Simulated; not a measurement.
# Sn4Yb4, LDA +U: a self-consistent calculation at fixed positions

Program: an electronic-structure code (development build), plane waves with its own PAW datasets. The cell matches entry 1541076 of the Crystallography Open Database, at 1.026 times its volume per atom.

## Input

Lengths are in Å, energies in eV and positions fractional. Keys for the starting density, mixing and convergence are left out.

```yaml
crystal:
  lattice:
    - [5.00274155, 0.0, 0.0]
    - [0.0, 10.0054831, 0.0]
    - [0.0, 0.0, 4.43791589]
  atoms:
    - { symbol: Sn, position: [0.0, 0.0, 0.0] }
    - { symbol: Sn, position: [0.0, 0.5, 0.0] }
    - { symbol: Sn, position: [0.5, 0.25, 0.0] }
    - { symbol: Sn, position: [0.5, 0.75, 0.0] }
    - { symbol: Yb, position: [0.0, 0.25, 0.5], spin: 1, spin_axis: [0.0, 0.0, 1.0] }
    - { symbol: Yb, position: [0.0, 0.75, 0.5], spin: 1, spin_axis: [0.0, 0.0, 1.0] }
    - { symbol: Yb, position: [0.5, 0.0, 0.5], spin: 1, spin_axis: [0.0, 0.0, 1.0] }
    - { symbol: Yb, position: [0.5, 0.5, 0.5], spin: 1, spin_axis: [0.0, 0.0, 1.0] }
kpoints:
  mp_grid: { grid: [4, 2, 4], shift: [0.0, 0.0, 0.5] }
magnetization:
  noncollinear: true
  spin_orbit: false
scf:
  occupations: { method: cold, width: 0.0477 }
hamiltonian:
  pseudopotentials: { kind: paw }
  xc: lda
  hubbard:
    projectors: all-electron-ortho-atomic
    sites: [{ species: Yb, l: f, u: 5.22, j: 0.99 }]
basis:
  ecutwfc: 420
```

## Result

- Free energy: -77765.0231 eV per cell, -9720.6279 eV per atom (its zero depends on the PAW datasets)
- Energy extrapolated to zero smearing: -77765.0224 eV per cell
- Valence electrons: 152
- k-points at the start of the run: 12
- Spin: spinor wavefunctions, with every site's spin moment under 0.01 μB

Electrons near each atom are the smooth valence density's integral over a sphere (radii in Å: Sn 1.40, Yb 1.40). The spheres may overlap, only waves up to 11 Å⁻¹ are summed, and the values aren't ionic charges.

| Atom | Electrons |
|---|---|
| Sn 1 | 12.27 |
| Sn 2 | 12.27 |
| Sn 3 | 12.27 |
| Sn 4 | 12.27 |
| Yb 5 | 22.12 |
| Yb 6 | 22.12 |
| Yb 7 | 22.12 |
| Yb 8 | 22.12 |

Eigenvalues of the Hubbard occupation matrices (spin and orbital together):

- Yb 5 4f: 0.98 0.98 0.99 0.99 0.99 0.99 0.99 0.99 0.99 0.99 1.00 1.00 1.00 1.00
- Yb 6 4f: 0.98 0.98 0.99 0.99 0.99 0.99 0.99 0.99 0.99 0.99 1.00 1.00 1.00 1.00
- Yb 7 4f: 0.98 0.98 0.99 0.99 0.99 0.99 0.99 0.99 0.99 0.99 1.00 1.00 1.00 1.00
- Yb 8 4f: 0.98 0.98 0.99 0.99 0.99 0.99 0.99 0.99 0.99 0.99 1.00 1.00 1.00 1.00

Long-wave Fourier components of the smooth valence density, as its integral over the cell times exp(-iG·r), in electrons:

| h k l | d, Å | Re | Im |
|---|---|---|---|
| 0 0 1 | 4.438 | -36.3 | 0.00 |
| 1 2 0 | 3.538 | -34.6 | 0.00 |
| 1 -2 0 | 3.538 | -34.6 | 0.00 |
| 1 2 1 | 2.766 | 93.0 | 0.00 |
| 1 2 -1 | 2.766 | 93.0 | 0.00 |
| 1 -2 1 | 2.766 | 93.0 | 0.00 |
| 1 -2 -1 | 2.766 | 93.0 | 0.00 |
| 0 4 0 | 2.501 | 86.0 | 0.00 |
| 2 0 0 | 2.501 | 86.0 | 0.00 |
| 0 0 2 | 2.219 | 76.4 | 0.00 |
| 0 4 1 | 2.179 | -29.4 | 0.00 |
| 0 4 -1 | 2.179 | -29.4 | 0.00 |
| 2 0 1 | 2.179 | -29.4 | 0.00 |
| 2 0 -1 | 2.179 | -29.4 | 0.00 |

This state isn't known to be the ground state.
